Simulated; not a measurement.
# Cs6B2P4, PBE: a self-consistent calculation at fixed positions

Program: an electronic-structure code (development build), plane waves with its own PAW datasets. The cell is a slab in vacuum. It was generated, and needn't be a real material.

## Input

Lengths are in Å, energies in eV and positions fractional. Keys for the starting density, mixing and convergence are left out.

```yaml
crystal:
  lattice:
    - [6.929269, 0.0, 0.0]
    - [3.048709, 9.723212, 0.0]
    - [0.0, 0.0, 19.129693]
  atoms:
    - { symbol: Cs, position: [0.649051, 0.798279, 0.43613346] }
    - { symbol: Cs, position: [0.300528, 0.34409, 0.55673319] }
    - { symbol: Cs, position: [0.246781, 0.537222, 0.38289104] }
    - { symbol: Cs, position: [0.80919, 0.08306, 0.58479335] }
    - { symbol: Cs, position: [0.689987, 0.597879, 0.61768248] }
    - { symbol: Cs, position: [0.137486, 0.062216, 0.41465094] }
    - { symbol: B, position: [0.244059, 0.856198, 0.57522911] }
    - { symbol: B, position: [0.700612, 0.279896, 0.42283855] }
    - { symbol: P, position: [0.12665, 0.728975, 0.5313785] }
    - { symbol: P, position: [0.34187, 0.955437, 0.6118208] }
    - { symbol: P, position: [0.804704, 0.401567, 0.46425172] }
    - { symbol: P, position: [0.584836, 0.169169, 0.38231752] }
kpoints:
  mp_grid: { grid: [3, 2, 1], shift: [0.0, 0.0, 0.0] }
magnetization:
  spin_polarized: false
scf:
  occupations: { method: fermi_dirac }
hamiltonian:
  pseudopotentials: { kind: paw }
  xc: pbe
basis:
  ecutwfc: 420
efield:
  axis: 3
  dipole_correction: true
```

## Result

- Free energy: -37361.4520 eV per cell, -3113.4543 eV per atom (its zero depends on the PAW datasets)
- Energy extrapolated to zero smearing: -37361.4482 eV per cell
- Valence electrons: 80
- k-points at the start of the run: 4
- Spin: not polarised

Electrons near each atom are the smooth valence density's integral over a sphere (radii in Å: Cs 1.40, B 1.15, P 1.39). The spheres may overlap, only waves up to 11 Å⁻¹ are summed, and the values aren't ionic charges.

| Atom | Electrons |
|---|---|
| Cs 1 | 6.68 |
| Cs 2 | 6.68 |
| Cs 3 | 6.69 |
| Cs 4 | 6.69 |
| Cs 5 | 6.68 |
| Cs 6 | 6.69 |
| B 7 | 3.29 |
| B 8 | 3.08 |
| P 9 | 4.48 |
| P 10 | 4.97 |
| P 11 | 4.62 |
| P 12 | 4.65 |

Long-wave Fourier components of the smooth valence density, as the integral over the cell of the density times exp(-iG·r), in electrons:

| h k l | d, Å | Re | Im |
|---|---|---|---|
| 0 0 1 | 19.130 | -66.5 | -0.69 |
| 0 1 0 | 9.723 | 1.78 | -1.09 |
| 0 0 2 | 9.565 | 33.9 | 0.86 |
| 0 1 1 | 8.668 | -5.62 | 2.42 |
| 0 1 -1 | 8.668 | 2.37 | -0.39 |
| 0 1 2 | 6.819 | 5.82 | -2.53 |
| 0 1 -2 | 6.819 | -3.95 | 1.06 |
| 1 0 0 | 6.612 | -3.95 | -0.90 |
| 1 1 0 | 6.436 | 3.97 | -0.69 |
| 0 0 3 | 6.377 | -0.22 | -0.45 |
| 1 0 1 | 6.249 | -0.15 | 0.48 |
| 1 0 -1 | 6.249 | 4.59 | 0.92 |
| 1 1 1 | 6.100 | 2.07 | 0.27 |
| 1 1 -1 | 6.100 | -8.85 | 0.81 |

This state isn't known to be the ground state.
